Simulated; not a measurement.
# CsP3Zn4, a composed functional: a self-consistent calculation at fixed positions

Program: an electronic-structure code (development build), plane waves with its own PAW datasets. The cell matches entry 4326067 of the Crystallography Open Database, at 1.026 times its volume per atom.

## Input

Lengths are in Å, energies in eV and positions fractional. Keys for the starting density, mixing and convergence are left out.

```yaml
crystal:
  lattice:
    - [4.12065096, 0.0, 0.0]
    - [0.0, 4.12065096, 0.0]
    - [0.0, 0.0, 10.42201017]
  atoms:
    - { symbol: Cs, position: [0.0, 0.0, 0.5] }
    - { symbol: P, position: [0.5, 0.5, 0.27771] }
    - { symbol: P, position: [0.5, 0.5, 0.72229] }
    - { symbol: P, position: [0.0, 0.0, 0.0] }
    - { symbol: Zn, position: [0.0, 0.5, 0.15339] }
    - { symbol: Zn, position: [0.5, 0.0, 0.15339] }
    - { symbol: Zn, position: [0.0, 0.5, 0.84661] }
    - { symbol: Zn, position: [0.5, 0.0, 0.84661] }
kpoints:
  mp_grid: { grid: [5, 5, 2], shift: [0.5, 0.5, 0.0] }
magnetization:
  spin_polarized: false
scf:
  occupations: { method: fermi_dirac, width: 0.0707 }
  lower_state_search: "off"
hamiltonian:
  pseudopotentials: { kind: paw }
  xc:
    exchange: { pbe: { weight: 1.0, kappa: 0.562, mu: 0.112 } }
    correlation: pbe
basis:
  ecutwfc: 420
```

## Result

- Free energy: -20841.3416 eV per cell, -2605.1677 eV per atom (its zero depends on the PAW datasets)
- Energy extrapolated to zero smearing: -20841.3415 eV per cell
- Valence electrons: 72
- k-points at the start of the run: 12
- Spin: not polarised

Electrons near each atom are the smooth valence density's integral over a sphere (radii in Å: Cs 1.40, P 1.39, Zn 1.40). The spheres may overlap, only waves up to 11 Å⁻¹ are summed, and the values aren't ionic charges.

| Atom | Electrons |
|---|---|
| Cs 1 | 6.67 |
| P 2 | 4.48 |
| P 3 | 4.48 |
| P 4 | 4.61 |
| Zn 5 | 11.28 |
| Zn 6 | 11.28 |
| Zn 7 | 11.28 |
| Zn 8 | 11.28 |

Long-wave Fourier components of the smooth valence density, as its integral over the cell times exp(-iG·r), in electrons:

| h k l | d, Å | Re | Im |
|---|---|---|---|
| 0 0 1 | 10.422 | 21.3 | 0.00 |
| 0 0 2 | 5.211 | -11.9 | 0.00 |
| 0 1 0 | 4.121 | 1.70 | 0.00 |
| 1 0 0 | 4.121 | 1.70 | 0.00 |
| 0 1 1 | 3.832 | -0.76 | 0.00 |
| 0 1 -1 | 3.832 | -0.76 | 0.00 |
| 1 0 1 | 3.832 | -0.76 | 0.00 |
| 1 0 -1 | 3.832 | -0.76 | 0.00 |
| 0 0 3 | 3.474 | -34.1 | 0.00 |
| 0 1 2 | 3.232 | 9.38 | 0.00 |
| 0 1 -2 | 3.232 | 9.38 | 0.00 |
| 1 0 2 | 3.232 | 9.38 | 0.00 |
| 1 0 -2 | 3.232 | 9.38 | 0.00 |
| 1 1 0 | 2.914 | -25.2 | 0.00 |

This state isn't known to be the ground state.
